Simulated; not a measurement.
# LaBAl2Ru2, PBE: a self-consistent calculation at fixed positions

Program: an electronic-structure code (development build), plane waves with its own PAW datasets. The cell is strained, with displaced atoms. It was generated, and needn't be a real material.

## Input

Lengths are in Å, energies in eV and positions fractional. Keys for the starting density, mixing and convergence are left out.

```yaml
crystal:
  lattice:
    - [4.124472, -0.02668, 0.007066]
    - [-0.02668, 4.269489, -0.01983]
    - [0.009501, -0.026663, 5.540981]
  atoms:
    - { symbol: La, position: [0.035655, 0.030139, 0.492939] }
    - { symbol: B, position: [0.987778, 0.981561, 0.993591] }
    - { symbol: Al, position: [0.50132, 0.525864, 0.232789] }
    - { symbol: Al, position: [0.520222, 0.54454, 0.755434] }
    - { symbol: Ru, position: [0.951155, 0.497128, 0.965335] }
    - { symbol: Ru, position: [0.5066, 0.994308, 0.977137] }
kpoints:
  mp_grid: { grid: [5, 4, 3], shift: [0.5, 0.0, 0.5] }
magnetization:
  spin_polarized: false
scf:
  occupations: { method: fermi_dirac }
  lower_state_search: "off"
hamiltonian:
  pseudopotentials: { kind: paw }
  xc: pbe
basis:
  ecutwfc: 420
```

## Result

- Free energy: -19240.6055 eV per cell, -3206.7676 eV per atom (its zero depends on the PAW datasets)
- Energy extrapolated to zero smearing: -19240.5610 eV per cell
- Valence electrons: 52
- k-points at the start of the run: 31
- Spin: not polarised

Electrons near each atom are the smooth valence density's integral over a sphere (radii in Å: La 1.40, B 1.15, Al 1.40, Ru 1.40). The spheres may overlap, only waves up to 11 Å⁻¹ are summed, and the values aren't ionic charges.

| Atom | Electrons |
|---|---|
| La 1 | 8.26 |
| B 2 | 3.19 |
| Al 3 | 2.47 |
| Al 4 | 2.99 |
| Ru 5 | 15.67 |
| Ru 6 | 15.66 |

Long-wave Fourier components of the smooth valence density, as its integral over the cell times exp(-iG·r), in electrons:

| h k l | d, Å | Re | Im |
|---|---|---|---|
| 0 0 1 | 5.541 | 21.7 | 4.71 |
| 0 1 0 | 4.269 | 5.62 | -0.11 |
| 1 0 0 | 4.124 | 4.89 | 3.17 |
| 0 1 -1 | 3.397 | -2.98 | 2.29 |
| 0 1 1 | 3.366 | -3.27 | 0.40 |
| 1 0 1 | 3.314 | -4.67 | 5.32 |
| 1 0 -1 | 3.303 | -2.81 | 4.26 |
| 1 -1 0 | 2.985 | -12.6 | -2.05 |
| 1 1 0 | 2.947 | -12.8 | -4.66 |
| 0 0 2 | 2.770 | 20.4 | 6.64 |
| 1 -1 1 | 2.638 | -17.8 | -4.71 |
| 1 -1 -1 | 2.618 | -18.5 | 1.37 |
| 1 1 -1 | 2.607 | -18.3 | 1.78 |
| 1 1 1 | 2.598 | -17.0 | -4.22 |

This state isn't known to be the ground state.
